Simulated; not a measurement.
# HgCN2, a composed functional: a self-consistent calculation at fixed positions

Program: an electronic-structure code (development build), plane waves with its own PAW datasets. The cell is a known structure type with other elements put in, at an estimated volume. It was generated, and needn't be a real material.

## Input

Lengths are in Å, energies in eV and positions fractional. Keys for the starting density, mixing and convergence are left out.

```yaml
crystal:
  lattice:
    - [1.417862, -3.524367, 0.0]
    - [0.0, 2.047387, -3.199954]
    - [3.671326, 3.524367, 0.0]
  atoms:
    - { symbol: Hg, position: [0.0, 0.0, 0.0] }
    - { symbol: C, position: [0.5, 0.5, 0.5] }
    - { symbol: "N", position: [0.37, 0.63, 0.11] }
    - { symbol: "N", position: [0.63, 0.37, 0.89] }
kpoints:
  mp_grid: { grid: [3, 3, 2], shift: [0, 0, 0] }
magnetization:
  spin_polarized: false
scf:
  occupations: { method: fermi_dirac }
hamiltonian:
  pseudopotentials: { kind: paw }
  xc: { exchange: pbe, correlation: pbe, exx: { coeff: 0.157 } }
basis:
  ecutwfc: 420
```

## Result

The hybrid ran on the mesh above. Its free energy and density were then corrected to a 6×6×4 mesh, by adding the change that a PBE run showed between the two meshes.

- Free energy: -14820.4500 eV per cell, -3705.1125 eV per atom (its zero depends on the PAW datasets)
- Valence electrons: 34
- k-points at the start of the run: 8
- Spin: not polarised

Electrons near each atom are the smooth valence density's integral over a sphere (radii in Å: Hg 1.40, C 1.06, N 1.02). The spheres may overlap, only waves up to 11 Å⁻¹ are summed, and the values aren't ionic charges.

| Atom | Electrons |
|---|---|
| Hg 1 | 18.75 |
| C 2 | 3.18 |
| N 3 | 4.57 |
| N 4 | 4.57 |

Long-wave Fourier components of the smooth valence density, as the integral over the cell of the density times exp(-iG·r), in electrons:

| h k l | d, Å | Re | Im |
|---|---|---|---|
| 0 0 1 | 4.592 | 19.4 | 0.00 |
| 0 1 0 | 3.200 | 6.10 | 0.00 |
| 1 -1 -1 | 3.200 | 6.11 | 0.00 |
| 1 0 0 | 3.200 | 6.10 | 0.00 |
| 0 1 1 | 2.969 | 14.1 | 0.00 |
| 1 0 -1 | 2.969 | 14.1 | 0.00 |
| 1 -1 0 | 2.969 | 14.0 | 0.00 |
| 0 1 -1 | 2.379 | 6.30 | 0.00 |
| 1 0 1 | 2.379 | 6.30 | 0.00 |
| 1 -1 -2 | 2.379 | 6.27 | 0.00 |
| 0 0 2 | 2.296 | 11.8 | 0.00 |
| 0 1 2 | 2.112 | 9.90 | 0.00 |
| 1 0 -2 | 2.112 | 9.90 | 0.00 |
| 1 -1 1 | 2.112 | 9.93 | 0.00 |

This state isn't known to be the ground state.
